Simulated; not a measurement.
# Tl3Zr2S6, r2SCAN: a self-consistent calculation at fixed positions

Program: an electronic-structure code (development build), plane waves with its own PAW datasets. The cell is a crystal's, with a point defect. It was generated, and needn't be a real material.

## Input

Lengths are in Å, energies in eV and positions fractional. Keys for the starting density, mixing and convergence are left out.

```yaml
crystal:
  lattice:
    - [7.979997, 0.01224, -0.056958]
    - [0.005822, 3.804446, -0.017175]
    - [-1.421104, -0.048543, 10.227336]
  atoms:
    - { symbol: Tl, position: [0.062303, 0.244729, 0.657409] }
    - { symbol: Tl, position: [0.926948, 0.750119, 0.337959] }
    - { symbol: Tl, position: [0.256511, 0.771131, 0.001549] }
    - { symbol: Zr, position: [0.408228, 0.245738, 0.333338] }
    - { symbol: Zr, position: [0.588955, 0.743864, 0.658807] }
    - { symbol: S, position: [0.146242, 0.259036, 0.194304] }
    - { symbol: S, position: [0.868546, 0.766868, 0.806448] }
    - { symbol: S, position: [0.464349, 0.246231, 0.781782] }
    - { symbol: S, position: [0.540242, 0.755543, 0.210303] }
    - { symbol: S, position: [0.689555, 0.241249, 0.514097] }
    - { symbol: S, position: [0.306219, 0.734632, 0.485455] }
kpoints:
  mp_grid: { grid: [3, 5, 2], shift: [0.5, 0.5, 0.0] }
magnetization:
  spin_polarized: false
scf:
  occupations: { method: fermi_dirac }
  lower_state_search: "off"
hamiltonian:
  pseudopotentials: { kind: paw }
  xc: r2scan
basis:
  ecutwfc: 500
```

## Result

- Free energy: -48212.8144 eV per cell, -4382.9831 eV per atom (its zero depends on the PAW datasets)
- Energy extrapolated to zero smearing: -48212.7366 eV per cell
- Valence electrons: 99
- k-points at the start of the run: 16
- Spin: not polarised

Electrons near each atom are the smooth valence density's integral over a sphere (radii in Å: Tl 1.40, Zr 1.40, S 1.32). The spheres may overlap, only waves up to 11 Å⁻¹ are summed, and the values aren't ionic charges.

| Atom | Electrons |
|---|---|
| Tl 1 | 11.14 |
| Tl 2 | 11.14 |
| Tl 3 | 11.16 |
| Zr 4 | 9.95 |
| Zr 5 | 9.89 |
| S 6 | 5.37 |
| S 7 | 5.18 |
| S 8 | 5.30 |
| S 9 | 5.34 |
| S 10 | 5.41 |
| S 11 | 5.38 |

Long-wave Fourier components of the smooth valence density, as its integral over the cell times exp(-iG·r), in electrons:

| h k l | d, Å | Re | Im |
|---|---|---|---|
| 0 0 1 | 10.217 | -17.2 | -0.53 |
| 1 0 0 | 7.896 | -4.46 | -11.2 |
| 1 0 -1 | 6.737 | 8.67 | -11.9 |
| 1 0 1 | 5.851 | -6.04 | -10.4 |
| 0 0 2 | 5.108 | -12.8 | -1.19 |
| 1 0 -2 | 4.604 | 0.30 | -9.89 |
| 1 0 2 | 4.031 | -2.22 | -8.20 |
| 2 0 0 | 3.948 | 8.81 | 1.36 |
| 2 0 -1 | 3.876 | -24.0 | -0.92 |
| 0 1 0 | 3.804 | 1.57 | 8.39 |
| 0 1 -1 | 3.576 | -1.68 | 7.80 |
| 0 1 1 | 3.555 | 4.10 | 8.46 |
| 2 0 1 | 3.516 | 1.09 | 2.19 |
| 1 1 0 | 3.430 | -6.00 | -0.77 |

This state isn't known to be the ground state.
